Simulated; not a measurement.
# H2Hf, a composed functional: a self-consistent calculation at fixed positions

Program: an electronic-structure code (development build), plane waves with its own PAW datasets. The cell matches entry 2310961 of the Crystallography Open Database, at 1.035 times its volume per atom.

## Input

Lengths are in Å, energies in eV and positions fractional. Keys for the starting density, mixing and convergence are left out.

```yaml
crystal:
  lattice:
    - [-1.75881555, 1.75881555, 2.20534635]
    - [1.75881555, -1.75881555, 2.20534635]
    - [1.75881555, 1.75881555, -2.20534635]
  atoms:
    - { symbol: H, position: [0.75, 0.25, 0.5] }
    - { symbol: H, position: [0.25, 0.75, 0.5] }
    - { symbol: Hf, position: [0.0, 0.0, 0.0] }
kpoints:
  mp_grid: { grid: [6, 6, 7], shift: [0.0, 0.0, 0.5] }
magnetization:
  spin_polarized: false
scf:
  occupations: { method: gaussian, width: 0.0162 }
  lower_state_search: "off"
hamiltonian:
  pseudopotentials: { kind: paw }
  xc: { exchange: rpw86, correlation: vwn5 }
basis:
  ecutwfc: 420
```

## Result

- Free energy: -15911.8768 eV per cell, -5303.9589 eV per atom (its zero depends on the PAW datasets)
- Energy extrapolated to zero smearing: -15911.8768 eV per cell
- Valence electrons: 28
- k-points at the start of the run: 76
- Spin: not polarised

Electrons near each atom are the smooth valence density's integral over a sphere (radii in Å: H 0.66, Hf 1.40). The spheres may overlap, only waves up to 11 Å⁻¹ are summed, and the values aren't ionic charges.

| Atom | Electrons |
|---|---|
| H 1 | 0.78 |
| H 2 | 0.78 |
| Hf 3 | 24.07 |

Long-wave Fourier components of the smooth valence density, as its integral over the cell times exp(-iG·r), in electrons:

| h k l | d, Å | Re | Im |
|---|---|---|---|
| 0 1 0 | 2.750 | 16.3 | 0.00 |
| 0 1 -1 | 2.750 | 16.3 | 0.00 |
| 1 0 0 | 2.750 | 16.3 | 0.00 |
| 1 0 -1 | 2.750 | 16.3 | 0.00 |
| 0 0 1 | 2.487 | 13.9 | 0.00 |
| 1 -1 0 | 2.487 | 13.9 | 0.00 |
| 1 1 -1 | 2.205 | 12.4 | 0.00 |
| 1 -1 1 | 1.759 | 11.1 | 0.00 |
| 1 -1 -1 | 1.759 | 11.1 | 0.00 |
| 0 2 -1 | 1.650 | 10.1 | 0.00 |
| 1 1 0 | 1.650 | 10.1 | 0.00 |
| 1 1 -2 | 1.650 | 10.1 | 0.00 |
| 2 0 -1 | 1.650 | 10.1 | 0.00 |
| 0 1 1 | 1.482 | 7.62 | 0.00 |

This state isn't known to be the ground state.
